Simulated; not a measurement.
# Ce2C4Co4, r2SCAN: a self-consistent calculation at fixed positions

Program: an electronic-structure code (development build), plane waves with its own PAW datasets. The cell is a known structure type with other elements put in, at an estimated volume. It was generated, and needn't be a real material.

## Input

Lengths are in Å, energies in eV and positions fractional. Keys for the starting density, mixing and convergence are left out.

```yaml
crystal:
  lattice:
    - [5.701479, 0.0, 0.0]
    - [0.0, 5.701479, 0.0]
    - [0.0, 0.0, 4.061979]
  atoms:
    - { symbol: Ce, position: [0.0, 0.0, 0.0] }
    - { symbol: Ce, position: [0.5, 0.5, 0.0] }
    - { symbol: C, position: [0.16, 0.66, 0.5] }
    - { symbol: C, position: [0.34, 0.16, 0.5] }
    - { symbol: C, position: [0.84, 0.34, 0.5] }
    - { symbol: C, position: [0.66, 0.84, 0.5] }
    - { symbol: Co, position: [0.361, 0.861, 0.5] }
    - { symbol: Co, position: [0.139, 0.361, 0.5] }
    - { symbol: Co, position: [0.639, 0.139, 0.5] }
    - { symbol: Co, position: [0.861, 0.639, 0.5] }
kpoints:
  mp_grid: { grid: [3, 3, 5], shift: [0.5, 0.5, 0.5] }
magnetization:
  spin_polarized: false
scf:
  occupations: { method: gaussian, width: 0.0673 }
  lower_state_search: standard
hamiltonian:
  pseudopotentials: { kind: paw }
  xc: r2scan
basis:
  ecutwfc: 500
```

## Result

- Free energy: -34709.8597 eV per cell, -3470.9860 eV per atom (its zero depends on the PAW datasets)
- Energy extrapolated to zero smearing: -34709.8503 eV per cell
- Valence electrons: 108
- k-points at the start of the run: 9
- Spin: not polarised

Electrons near each atom are the smooth valence density's integral over a sphere (radii in Å: Ce 1.40, C 1.06, Co 1.39). The spheres may overlap, only waves up to 11 Å⁻¹ are summed, and the values aren't ionic charges.

| Atom | Electrons |
|---|---|
| Ce 1 | 9.28 |
| Ce 2 | 9.28 |
| C 3 | 4.62 |
| C 4 | 4.62 |
| C 5 | 4.62 |
| C 6 | 4.62 |
| Co 7 | 18.77 |
| Co 8 | 18.77 |
| Co 9 | 18.77 |
| Co 10 | 18.77 |

Long-wave Fourier components of the smooth valence density, as its integral over the cell times exp(-iG·r), in electrons:

| h k l | d, Å | Re | Im |
|---|---|---|---|
| 0 0 1 | 4.062 | -55.7 | 0.00 |
| 1 1 0 | 4.032 | -13.5 | 0.00 |
| 1 -1 0 | 4.032 | -13.5 | 0.00 |
| 1 1 1 | 2.861 | 31.1 | 0.00 |
| 1 1 -1 | 2.861 | 31.1 | 0.00 |
| 1 -1 1 | 2.861 | 31.1 | 0.00 |
| 1 -1 -1 | 2.861 | 31.1 | 0.00 |
| 0 2 0 | 2.851 | -4.24 | 0.00 |
| 2 0 0 | 2.851 | -4.24 | 0.00 |
| 1 2 0 | 2.550 | 28.9 | 0.00 |
| 1 -2 0 | 2.550 | -28.9 | 0.00 |
| 2 1 0 | 2.550 | -28.9 | 0.00 |
| 2 -1 0 | 2.550 | 28.9 | 0.00 |
| 0 2 1 | 2.333 | 15.8 | 0.00 |

This state isn't known to be the ground state.
